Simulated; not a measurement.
# Cs2FeF6Na, HSE06: a self-consistent calculation at fixed positions

Program: an electronic-structure code (development build), plane waves with its own PAW datasets. The cell matches entry 1540079 of the Crystallography Open Database, at 1.048 times its volume per atom.

## Input

Lengths are in Å, energies in eV and positions fractional. Keys for the starting density, mixing and convergence are left out.

```yaml
crystal:
  lattice:
    - [0.0, 4.438519, 4.438519]
    - [4.438519, 0.0, 4.438519]
    - [4.438519, 4.438519, 0.0]
  atoms:
    - { symbol: Cs, position: [0.25, 0.25, 0.25] }
    - { symbol: Cs, position: [0.75, 0.75, 0.75] }
    - { symbol: Fe, position: [0.0, 0.0, 0.0] }
    - { symbol: F, position: [0.7769, 0.2231, 0.2231] }
    - { symbol: F, position: [0.2231, 0.7769, 0.2231] }
    - { symbol: F, position: [0.2231, 0.7769, 0.7769] }
    - { symbol: F, position: [0.7769, 0.2231, 0.7769] }
    - { symbol: F, position: [0.2231, 0.2231, 0.7769] }
    - { symbol: F, position: [0.7769, 0.7769, 0.2231] }
    - { symbol: Na, position: [0.5, 0.5, 0.5] }
kpoints:
  mp_grid: { grid: [2, 2, 2], shift: [0, 0, 0] }
magnetization:
  spin_polarized: false
scf:
  occupations: { method: fermi_dirac }
hamiltonian:
  pseudopotentials: { kind: paw }
  xc: hse06
basis:
  ecutwfc: 420
```

## Result

The hybrid ran on the mesh above. Its free energy and density were then corrected to a 4×4×4 mesh, by adding the change that a PBE run showed between the two meshes.

- Free energy: -22172.9640 eV per cell, -2217.2964 eV per atom (its zero depends on the PAW datasets)
- Valence electrons: 85
- k-points at the start of the run: 3
- Spin: not polarised

Electrons near each atom are the smooth valence density's integral over a sphere (radii in Å: Cs 1.40, Fe 1.40, F 0.96, Na 1.40). The spheres may overlap, only waves up to 11 Å⁻¹ are summed, and the values aren't ionic charges.

| Atom | Electrons |
|---|---|
| Cs 1 | 6.71 |
| Cs 2 | 6.71 |
| Fe 3 | 15.82 |
| F 4 | 6.71 |
| F 5 | 6.71 |
| F 6 | 6.71 |
| F 7 | 6.71 |
| F 8 | 6.71 |
| F 9 | 6.71 |
| Na 10 | 8.21 |

Long-wave Fourier components of the smooth valence density, as the integral over the cell of the density times exp(-iG·r), in electrons:

| h k l | d, Å | Re | Im |
|---|---|---|---|
| 0 0 1 | 5.125 | 12.6 | 0.00 |
| 0 1 0 | 5.125 | 12.6 | 0.00 |
| 1 0 0 | 5.125 | 12.6 | 0.00 |
| 1 1 1 | 5.125 | 12.6 | 0.00 |
| 0 1 1 | 4.439 | 23.6 | 0.00 |
| 1 0 1 | 4.439 | 23.6 | 0.00 |
| 1 1 0 | 4.439 | 23.6 | 0.00 |
| 0 1 -1 | 3.139 | 14.7 | 0.00 |
| 1 0 -1 | 3.139 | 14.7 | 0.00 |
| 1 1 2 | 3.139 | 14.7 | 0.00 |
| 1 2 1 | 3.139 | 14.7 | 0.00 |
| 1 -1 0 | 3.139 | 14.7 | 0.00 |
| 2 1 1 | 3.139 | 14.7 | 0.00 |
| 0 1 2 | 2.676 | 2.56 | 0.00 |

This state isn't known to be the ground state. Spin polarisation was switched off, and a magnetic state may lie much lower.
